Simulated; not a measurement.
# Si4Th2Mn4, r2SCAN: a self-consistent calculation at fixed positions

Program: an electronic-structure code (development build), plane waves with its own PAW datasets. The cell is strained, with displaced atoms. It was generated, and needn't be a real material.

## Input

Lengths are in Å, energies in eV and positions fractional. Keys for the starting density, mixing and convergence are left out.

```yaml
crystal:
  lattice:
    - [-1.972626, 1.985767, 5.186243]
    - [3.963511, -0.008463, 0.010228]
    - [-0.016926, 7.941295, -0.0058]
  atoms:
    - { symbol: Si, position: [0.788694, 0.391998, 0.27587] }
    - { symbol: Si, position: [0.749939, 0.432648, 0.809274] }
    - { symbol: Si, position: [0.265743, 0.656561, 0.201331] }
    - { symbol: Si, position: [0.229146, 0.710307, 0.679549] }
    - { symbol: Th, position: [0.00378, 0.042279, 0.96138] }
    - { symbol: Th, position: [0.003513, 0.008868, 0.498446] }
    - { symbol: Mn, position: [0.500369, 0.316488, 0.621073] }
    - { symbol: Mn, position: [0.478136, 0.252284, 0.124402] }
    - { symbol: Mn, position: [0.529839, 0.771133, 0.857591] }
    - { symbol: Mn, position: [0.489373, 0.750368, 0.390245] }
kpoints:
  mp_grid: { grid: [4, 5, 3], shift: [0.0, 0.5, 0.5] }
magnetization:
  spin_polarized: false
scf:
  occupations: { method: fermi_dirac }
  lower_state_search: "off"
hamiltonian:
  pseudopotentials: { kind: paw }
  xc: r2scan
basis:
  ecutwfc: 500
```

## Result

- Free energy: -44662.5134 eV per cell, -4466.2513 eV per atom (its zero depends on the PAW datasets)
- Energy extrapolated to zero smearing: -44662.2853 eV per cell
- Valence electrons: 100
- k-points at the start of the run: 31
- Spin: not polarised

Electrons near each atom are the smooth valence density's integral over a sphere (radii in Å: Si 1.40, Th 1.40, Mn 1.40). The spheres may overlap, only waves up to 11 Å⁻¹ are summed, and the values aren't ionic charges.

| Atom | Electrons |
|---|---|
| Si 1 | 3.58 |
| Si 2 | 4.12 |
| Si 3 | 3.92 |
| Si 4 | 4.01 |
| Th 5 | 8.63 |
| Th 6 | 8.63 |
| Mn 7 | 14.80 |
| Mn 8 | 14.88 |
| Mn 9 | 14.90 |
| Mn 10 | 14.87 |

Long-wave Fourier components of the smooth valence density, as its integral over the cell times exp(-iG·r), in electrons:

| h k l | d, Å | Re | Im |
|---|---|---|---|
| 0 0 1 | 7.421 | -2.29 | 3.73 |
| 1 0 1 | 5.215 | -2.11 | 2.02 |
| 1 0 0 | 5.193 | -35.7 | -0.62 |
| 0 0 2 | 3.711 | 5.13 | 1.62 |
| 0 1 0 | 3.709 | 3.12 | 0.57 |
| 1 0 2 | 3.707 | 2.56 | 2.12 |
| 1 -1 0 | 3.697 | 12.0 | 1.18 |
| 1 0 -1 | 3.683 | 5.06 | 1.65 |
| 1 -1 1 | 3.498 | -2.52 | 3.27 |
| 0 1 1 | 3.492 | 0.75 | -4.08 |
| 0 1 -1 | 3.167 | 5.82 | -2.72 |
| 1 -1 -1 | 3.147 | 0.47 | -5.37 |
| 1 -1 2 | 2.811 | -29.8 | -2.84 |
| 0 1 2 | 2.799 | -29.4 | 4.59 |

This state isn't known to be the ground state.
